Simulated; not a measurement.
# FSn2Cd2, HSE06: a self-consistent calculation at fixed positions

Program: an electronic-structure code (development build), plane waves with its own PAW datasets. The cell is a known structure type with other elements put in, then strained and with its atoms displaced. It was generated, and needn't be a real material.

## Input

Lengths are in Å, energies in eV and positions fractional. Keys for the starting density, mixing and convergence are left out.

```yaml
crystal:
  lattice:
    - [0.070306, 4.459286, 0.05768]
    - [4.390984, 0.070306, 0.041148]
    - [2.178171, 2.191241, -5.447401]
  atoms:
    - { symbol: F, position: [0.979639, 0.076243, 0.004272] }
    - { symbol: Sn, position: [0.391626, 0.339191, 0.222986] }
    - { symbol: Sn, position: [0.634328, 0.611142, 0.785824] }
    - { symbol: Cd, position: [0.728909, 0.226938, 0.524155] }
    - { symbol: Cd, position: [0.233918, 0.75562, 0.453353] }
kpoints:
  mp_grid: { grid: [3, 3, 2], shift: [0, 0, 0] }
magnetization:
  spin_polarized: false
scf:
  occupations: { method: gaussian, width: 0.1786 }
hamiltonian:
  pseudopotentials: { kind: paw }
  xc: hse06
basis:
  ecutwfc: 420
```

## Result

The hybrid ran on the mesh above. Its free energy and density were then corrected to a 4×5×4 mesh, by adding the change that a PBE run showed between the two meshes.

- Free energy: -29377.0911 eV per cell, -5875.4182 eV per atom (its zero depends on the PAW datasets)
- Valence electrons: 75
- k-points at the start of the run: 10
- Spin: not polarised

Electrons near each atom are the smooth valence density's integral over a sphere (radii in Å: F 0.96, Sn 1.40, Cd 1.40). The spheres may overlap, only waves up to 11 Å⁻¹ are summed, and the values aren't ionic charges.

| Atom | Electrons |
|---|---|
| F 1 | 6.64 |
| Sn 2 | 12.59 |
| Sn 3 | 12.49 |
| Cd 4 | 18.96 |
| Cd 5 | 19.02 |

Long-wave Fourier components of the smooth valence density, as its integral over the cell times exp(-iG·r), in electrons:

| h k l | d, Å | Re | Im |
|---|---|---|---|
| 0 0 1 | 5.495 | -22.8 | -2.72 |
| 1 0 0 | 4.168 | -8.93 | 1.94 |
| 0 1 0 | 4.102 | -4.58 | -4.82 |
| 1 0 1 | 4.093 | -16.6 | 1.23 |
| 0 1 1 | 4.050 | -7.58 | -4.73 |
| 1 1 1 | 3.177 | -4.93 | -7.98 |
| 1 -1 0 | 3.079 | -6.32 | -2.38 |
| 1 0 -1 | 2.866 | 19.9 | 0.62 |
| 0 1 -1 | 2.838 | 6.16 | -0.51 |
| 1 0 2 | 2.795 | 21.9 | 2.24 |
| 1 1 0 | 2.789 | 29.3 | 2.45 |
| 0 1 2 | 2.787 | 0.74 | -3.92 |
| 0 0 2 | 2.747 | 14.1 | 3.69 |
| 1 1 2 | 2.713 | 33.6 | 5.33 |

This state isn't known to be the ground state.
